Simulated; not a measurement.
# Ca2H2Br2, a composed functional: a self-consistent calculation at fixed positions

Program: an electronic-structure code (development build), plane waves with its own PAW datasets. The cell matches entry 9009166 of the Crystallography Open Database, at 1.034 times its volume per atom.

## Input

Lengths are in Å, energies in eV and positions fractional. Keys for the starting density, mixing and convergence are left out.

```yaml
crystal:
  lattice:
    - [3.901588, 0.0, 0.0]
    - [0.0, 3.901588, 0.0]
    - [0.0, 0.0, 8.00038]
  atoms:
    - { symbol: Ca, position: [0.0, 0.5, 0.14] }
    - { symbol: Ca, position: [0.5, 0.0, 0.86] }
    - { symbol: H, position: [0.0, 0.0, 0.0] }
    - { symbol: H, position: [0.5, 0.5, 0.0] }
    - { symbol: Br, position: [0.0, 0.5, 0.67] }
    - { symbol: Br, position: [0.5, 0.0, 0.33] }
kpoints:
  mp_grid: { grid: [5, 5, 3], shift: [0.0, 0.0, 0.5] }
magnetization:
  spin_polarized: false
scf:
  occupations: { method: cold, width: 0.3 }
  lower_state_search: "off"
hamiltonian:
  pseudopotentials: { kind: paw }
  xc: { exchange: { rpbe: 0.46, slater: 0.54 }, correlation: lyp }
basis:
  ecutwfc: 420
```

## Result

- Free energy: -9040.3370 eV per cell, -1506.7228 eV per atom (its zero depends on the PAW datasets)
- Energy extrapolated to zero smearing: -9040.3370 eV per cell
- Valence electrons: 36
- k-points at the start of the run: 12
- Spin: not polarised

Electrons near each atom are the smooth valence density's integral over a sphere (radii in Å: Ca 1.40, H 0.66, Br 1.40). The spheres may overlap, only waves up to 11 Å⁻¹ are summed, and the values aren't ionic charges.

| Atom | Electrons |
|---|---|
| Ca 1 | 8.44 |
| Ca 2 | 8.44 |
| H 3 | 0.68 |
| H 4 | 0.68 |
| Br 5 | 6.05 |
| Br 6 | 6.05 |

Long-wave Fourier components of the smooth valence density, as its integral over the cell times exp(-iG·r), in electrons:

| h k l | d, Å | Re | Im |
|---|---|---|---|
| 0 0 1 | 8.000 | 7.32 | 0.00 |
| 0 0 2 | 4.000 | -5.30 | 0.00 |
| 0 1 1 | 3.507 | 0.00 | 3.14 |
| 0 1 -1 | 3.507 | 0.00 | -3.14 |
| 1 0 1 | 3.507 | 0.00 | -3.14 |
| 1 0 -1 | 3.507 | 0.00 | 3.14 |
| 0 1 2 | 2.793 | 0.00 | 14.5 |
| 0 1 -2 | 2.793 | 0.00 | -14.5 |
| 1 0 2 | 2.793 | 0.00 | -14.5 |
| 1 0 -2 | 2.793 | 0.00 | 14.5 |
| 1 1 0 | 2.759 | -13.6 | 0.00 |
| 1 -1 0 | 2.759 | -13.6 | 0.00 |
| 0 0 3 | 2.667 | -3.10 | 0.00 |
| 1 1 1 | 2.608 | -2.91 | 0.00 |

This state isn't known to be the ground state.
